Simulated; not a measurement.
# La2W, r2SCAN +U: a self-consistent calculation at fixed positions

Program: an electronic-structure code (development build), plane waves with its own PAW datasets. The cell is a known structure type with other elements put in, at an estimated volume. It was generated, and needn't be a real material.

## Input

Lengths are in Å, energies in eV and positions fractional. Keys for the starting density, mixing and convergence are left out.

```yaml
crystal:
  lattice:
    - [0.0, 3.732451, 0.0]
    - [3.732451, 0.0, 0.0]
    - [1.866226, 1.866226, -5.355256]
  atoms:
    - { symbol: La, position: [0.328, 0.328, 0.344] }
    - { symbol: La, position: [0.672, 0.672, 0.656] }
    - { symbol: W, position: [0.0, 0.0, 0.0] }
kpoints:
  mp_grid: { grid: [5, 5, 4], shift: [0.5, 0.5, 0.0] }
magnetization:
  spin_polarized: false
scf:
  occupations: { method: fermi_dirac }
  lower_state_search: "off"
hamiltonian:
  pseudopotentials: { kind: paw }
  xc: r2scan
  hubbard:
    projectors: all-electron-ortho-atomic
    sites: [{ species: W, l: d, u_eff: 2.97 }]
basis:
  ecutwfc: 500
```

## Result

- Free energy: -22920.3801 eV per cell, -7640.1267 eV per atom (its zero depends on the PAW datasets)
- Energy extrapolated to zero smearing: -22920.3152 eV per cell
- Valence electrons: 36
- k-points at the start of the run: 33
- Spin: not polarised

Electrons near each atom are the smooth valence density's integral over a sphere (radii in Å: La 1.40, W 1.40). The spheres may overlap, only waves up to 11 Å⁻¹ are summed, and the values aren't ionic charges.

| Atom | Electrons |
|---|---|
| La 1 | 8.53 |
| La 2 | 8.53 |
| W 3 | 12.23 |

Eigenvalues of the Hubbard occupation matrices (for one spin):

- W 3 5d: 0.30 0.40 0.54 0.55 0.67

Long-wave Fourier components of the smooth valence density, as its integral over the cell times exp(-iG·r), in electrons:

| h k l | d, Å | Re | Im |
|---|---|---|---|
| 0 0 1 | 5.355 | 2.73 | 0.00 |
| 0 1 0 | 3.525 | 3.82 | 0.00 |
| 0 1 1 | 3.525 | 3.81 | 0.00 |
| 1 0 0 | 3.525 | 3.82 | 0.00 |
| 1 0 1 | 3.525 | 3.81 | 0.00 |
| 0 0 2 | 2.678 | 3.80 | 0.00 |
| 1 -1 0 | 2.639 | 12.4 | 0.00 |
| 1 1 1 | 2.639 | 12.4 | 0.00 |
| 0 1 -1 | 2.580 | 11.8 | 0.00 |
| 1 0 -1 | 2.580 | 11.8 | 0.00 |
| 0 1 2 | 2.580 | 11.8 | 0.00 |
| 1 0 2 | 2.580 | 11.8 | 0.00 |
| 1 1 0 | 2.367 | 2.56 | 0.00 |
| 1 1 2 | 2.367 | 2.57 | 0.00 |

This state isn't known to be the ground state.
